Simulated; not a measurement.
# Mg4Pd4Pr4, PBE: a self-consistent calculation at fixed positions

Program: an electronic-structure code (development build), plane waves with its own PAW datasets. The cell is a known structure type with other elements put in, then strained and with its atoms displaced. It was generated, and needn't be a real material.

## Input

Lengths are in Å, energies in eV and positions fractional. Keys for the starting density, mixing and convergence are left out.

```yaml
crystal:
  lattice:
    - [7.151832, 0.081506, -0.111717]
    - [0.047602, 4.183877, -0.027926]
    - [-0.128378, -0.054947, 8.390967]
  atoms:
    - { symbol: Mg, position: [0.109599, 0.206508, 0.059125] }
    - { symbol: Mg, position: [0.339982, 0.760113, 0.553268] }
    - { symbol: Mg, position: [0.604869, 0.335967, 0.428772] }
    - { symbol: Mg, position: [0.864653, 0.810596, 0.909079] }
    - { symbol: Pd, position: [0.272946, 0.299522, 0.384361] }
    - { symbol: Pd, position: [0.213085, 0.749435, 0.847066] }
    - { symbol: Pd, position: [0.777199, 0.191511, 0.123881] }
    - { symbol: Pd, position: [0.702006, 0.742638, 0.625771] }
    - { symbol: Pr, position: [0.005065, 0.298225, 0.703207] }
    - { symbol: Pr, position: [0.48068, 0.760422, 0.141457] }
    - { symbol: Pr, position: [0.502556, 0.235403, 0.803409] }
    - { symbol: Pr, position: [0.980816, 0.761747, 0.331414] }
kpoints:
  mp_grid: { grid: [3, 4, 2], shift: [0.0, 0.0, 0.0] }
magnetization:
  spin_polarized: false
scf:
  occupations: { method: fermi_dirac }
  lower_state_search: "off"
hamiltonian:
  pseudopotentials: { kind: paw }
  xc: pbe
basis:
  ecutwfc: 420
```

## Result

- Free energy: -63327.1538 eV per cell, -5277.2628 eV per atom (its zero depends on the PAW datasets)
- Energy extrapolated to zero smearing: -63326.2550 eV per cell
- Valence electrons: 164
- k-points at the start of the run: 14
- Spin: not polarised

Electrons near each atom are the smooth valence density's integral over a sphere (radii in Å: Mg 1.40, Pd 1.40, Pr 1.40). The spheres may overlap, only waves up to 11 Å⁻¹ are summed, and the values aren't ionic charges.

| Atom | Electrons |
|---|---|
| Mg 1 | 9.25 |
| Mg 2 | 9.38 |
| Mg 3 | 9.33 |
| Mg 4 | 9.39 |
| Pd 5 | 17.45 |
| Pd 6 | 17.53 |
| Pd 7 | 17.45 |
| Pd 8 | 17.47 |
| Pr 9 | 10.60 |
| Pr 10 | 10.47 |
| Pr 11 | 10.53 |
| Pr 12 | 10.49 |

Long-wave Fourier components of the smooth valence density, as its integral over the cell times exp(-iG·r), in electrons:

| h k l | d, Å | Re | Im |
|---|---|---|---|
| 0 0 1 | 8.387 | -1.45 | 6.40 |
| 1 0 0 | 7.148 | 0.28 | -1.63 |
| 1 0 -1 | 5.525 | 12.1 | 4.09 |
| 1 0 1 | 5.360 | 15.8 | 5.28 |
| 0 0 2 | 4.194 | -1.42 | 1.77 |
| 0 1 0 | 4.183 | 1.04 | 2.81 |
| 0 1 -1 | 3.762 | 40.3 | -1.98 |
| 0 1 1 | 3.724 | -9.27 | -3.45 |
| 1 0 -2 | 3.667 | -37.5 | -6.26 |
| 1 1 0 | 3.646 | 5.56 | 5.53 |
| 1 -1 0 | 3.575 | 5.00 | 7.04 |
| 2 0 0 | 3.574 | -21.2 | -2.91 |
| 1 0 2 | 3.570 | 28.3 | 4.94 |
| 1 1 -1 | 3.377 | 12.9 | 3.77 |

This state isn't known to be the ground state.
